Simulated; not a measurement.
# Cu3NbS4, RPBE: a self-consistent calculation at fixed positions

Program: an electronic-structure code (development build), plane waves with its own PAW datasets. The cell is a known structure type with other elements put in, at an estimated volume. It was generated, and needn't be a real material.

## Input

Lengths are in Å, energies in eV and positions fractional. Keys for the starting density, mixing and convergence are left out.

```yaml
crystal:
  lattice:
    - [5.408061, 0.0, 0.0]
    - [0.0, 5.408061, 0.0]
    - [0.0, 0.0, 5.408061]
  atoms:
    - { symbol: Cu, position: [0.5, 0.0, 0.0] }
    - { symbol: Cu, position: [0.0, 0.5, 0.0] }
    - { symbol: Cu, position: [0.0, 0.0, 0.5] }
    - { symbol: Nb, position: [0.0, 0.0, 0.0] }
    - { symbol: S, position: [0.2372, 0.2372, 0.2372] }
    - { symbol: S, position: [0.2372, 0.7628, 0.7628] }
    - { symbol: S, position: [0.7628, 0.7628, 0.2372] }
    - { symbol: S, position: [0.7628, 0.2372, 0.7628] }
kpoints:
  mp_grid: { grid: [4, 4, 4], shift: [0.5, 0.5, 0.5] }
magnetization:
  spin_polarized: false
scf:
  occupations: { method: fermi_dirac }
  lower_state_search: "off"
hamiltonian:
  pseudopotentials: { kind: paw }
  xc: rpbe
total_charge: 1
basis:
  ecutwfc: 420
```

## Result

- Free energy: -28084.4354 eV per cell, -3510.5544 eV per atom (its zero depends on the PAW datasets)
- Energy extrapolated to zero smearing: -28084.3542 eV per cell
- Valence electrons: 93
- k-points at the start of the run: 4
- Spin: not polarised

Electrons near each atom are the smooth valence density's integral over a sphere (radii in Å: Cu 1.40, Nb 1.40, S 1.32). The spheres may overlap, only waves up to 11 Å⁻¹ are summed, and the values aren't ionic charges.

| Atom | Electrons |
|---|---|
| Cu 1 | 18.81 |
| Cu 2 | 18.81 |
| Cu 3 | 18.81 |
| Nb 4 | 12.27 |
| S 5 | 5.53 |
| S 6 | 5.53 |
| S 7 | 5.53 |
| S 8 | 5.53 |

Long-wave Fourier components of the smooth valence density, as its integral over the cell times exp(-iG·r), in electrons:

| h k l | d, Å | Re | Im |
|---|---|---|---|
| 0 0 1 | 5.408 | 29.0 | 0.00 |
| 0 1 0 | 5.408 | 29.0 | 0.00 |
| 1 0 0 | 5.408 | 29.0 | 0.00 |
| 0 1 1 | 3.824 | -7.25 | 0.00 |
| 0 1 -1 | 3.824 | -7.25 | 0.00 |
| 1 0 1 | 3.824 | -7.25 | 0.00 |
| 1 0 -1 | 3.824 | -7.25 | 0.00 |
| 1 1 0 | 3.824 | -7.25 | 0.00 |
| 1 -1 0 | 3.824 | -7.25 | 0.00 |
| 1 1 1 | 3.122 | -37.2 | 11.0 |
| 1 1 -1 | 3.122 | -37.2 | -11.0 |
| 1 -1 1 | 3.122 | -37.2 | -11.0 |
| 1 -1 -1 | 3.122 | -37.2 | 11.0 |
| 0 0 2 | 2.704 | 39.1 | 0.00 |

This state isn't known to be the ground state.
